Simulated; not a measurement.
# La2Pd2S2O6, PBE with spin-orbit coupling: a self-consistent calculation at fixed positions

Program: an electronic-structure code (development build), plane waves with its own PAW datasets. The cell is a known structure type with other elements put in, at an estimated volume. It was generated, and needn't be a real material.

## Input

Lengths are in Å, energies in eV and positions fractional. Keys for the starting density, mixing and convergence are left out.

```yaml
crystal:
  lattice:
    - [0.0, 3.807675, 0.0]
    - [6.414555, -1.903837, 0.0]
    - [1.918087, 0.0, -6.849514]
  atoms:
    - { symbol: La, position: [0.65026, 0.30052, 0.91728] }
    - { symbol: La, position: [0.34974, 0.69948, 0.08272] }
    - { symbol: Pd, position: [0.00608, 0.01216, 0.22541] }
    - { symbol: Pd, position: [0.99392, 0.98784, 0.77459] }
    - { symbol: S, position: [0.35744, 0.71488, 0.5652] }
    - { symbol: S, position: [0.64256, 0.28512, 0.4348] }
    - { symbol: O, position: [0.8345, 0.669, 0.8642] }
    - { symbol: O, position: [0.1655, 0.331, 0.1358] }
    - { symbol: O, position: [0.4941, 0.9882, 0.797] }
    - { symbol: O, position: [0.5059, 0.0118, 0.203] }
    - { symbol: O, position: [0.151, 0.302, 0.7138] }
    - { symbol: O, position: [0.849, 0.698, 0.2862] }
kpoints:
  mp_grid: { grid: [5, 3, 3], shift: [0.5, 0.0, 0.5] }
magnetization:
  noncollinear: true
  spin_orbit: true
scf:
  occupations: { method: fermi_dirac }
hamiltonian:
  pseudopotentials: { kind: paw_fr }
  xc: pbe
basis:
  ecutwfc: 420
```

## Result

- Free energy: -31664.9624 eV per cell, -2638.7469 eV per atom (its zero depends on the PAW datasets)
- Energy extrapolated to zero smearing: -31664.7305 eV per cell
- Valence electrons: 106
- k-points at the start of the run: 23
- Spin: spinor wavefunctions, with every site's spin moment under 0.01 μB

Electrons near each atom are the smooth valence density's integral over a sphere (radii in Å: La 1.40, Pd 1.40, S 1.32, O 0.95). The spheres may overlap, only waves up to 11 Å⁻¹ are summed, and the values aren't ionic charges.

| Atom | Electrons |
|---|---|
| La 1 | 8.47 |
| La 2 | 8.47 |
| Pd 3 | 18.00 |
| Pd 4 | 18.00 |
| S 5 | 4.80 |
| S 6 | 4.80 |
| O 7 | 5.68 |
| O 8 | 5.68 |
| O 9 | 5.80 |
| O 10 | 5.80 |
| O 11 | 5.60 |
| O 12 | 5.60 |

Long-wave Fourier components of the smooth valence density, as its integral over the cell times exp(-iG·r), in electrons:

| h k l | d, Å | Re | Im |
|---|---|---|---|
| 0 0 1 | 6.849 | 19.1 | 0.00 |
| 0 1 0 | 6.177 | 26.5 | 0.00 |
| 0 1 1 | 5.362 | 6.37 | 0.00 |
| 0 1 -1 | 4.073 | 0.18 | 0.00 |
| 1 0 0 | 3.639 | 16.7 | 0.00 |
| 1 -1 0 | 3.639 | 16.7 | 0.00 |
| 0 0 2 | 3.425 | -32.3 | 0.00 |
| 0 1 2 | 3.410 | -31.4 | 0.00 |
| 1 0 1 | 3.325 | 0.20 | 0.00 |
| 1 -1 -1 | 3.325 | 0.20 | 0.00 |
| 0 2 1 | 3.152 | -2.90 | 0.00 |
| 1 0 -1 | 3.113 | 2.67 | 0.00 |
| 1 -1 1 | 3.113 | 2.67 | 0.00 |
| 0 2 0 | 3.088 | 8.54 | 0.00 |

A later search on this cell and these settings reached a state 45 meV per atom lower, so the state above isn't the ground state.
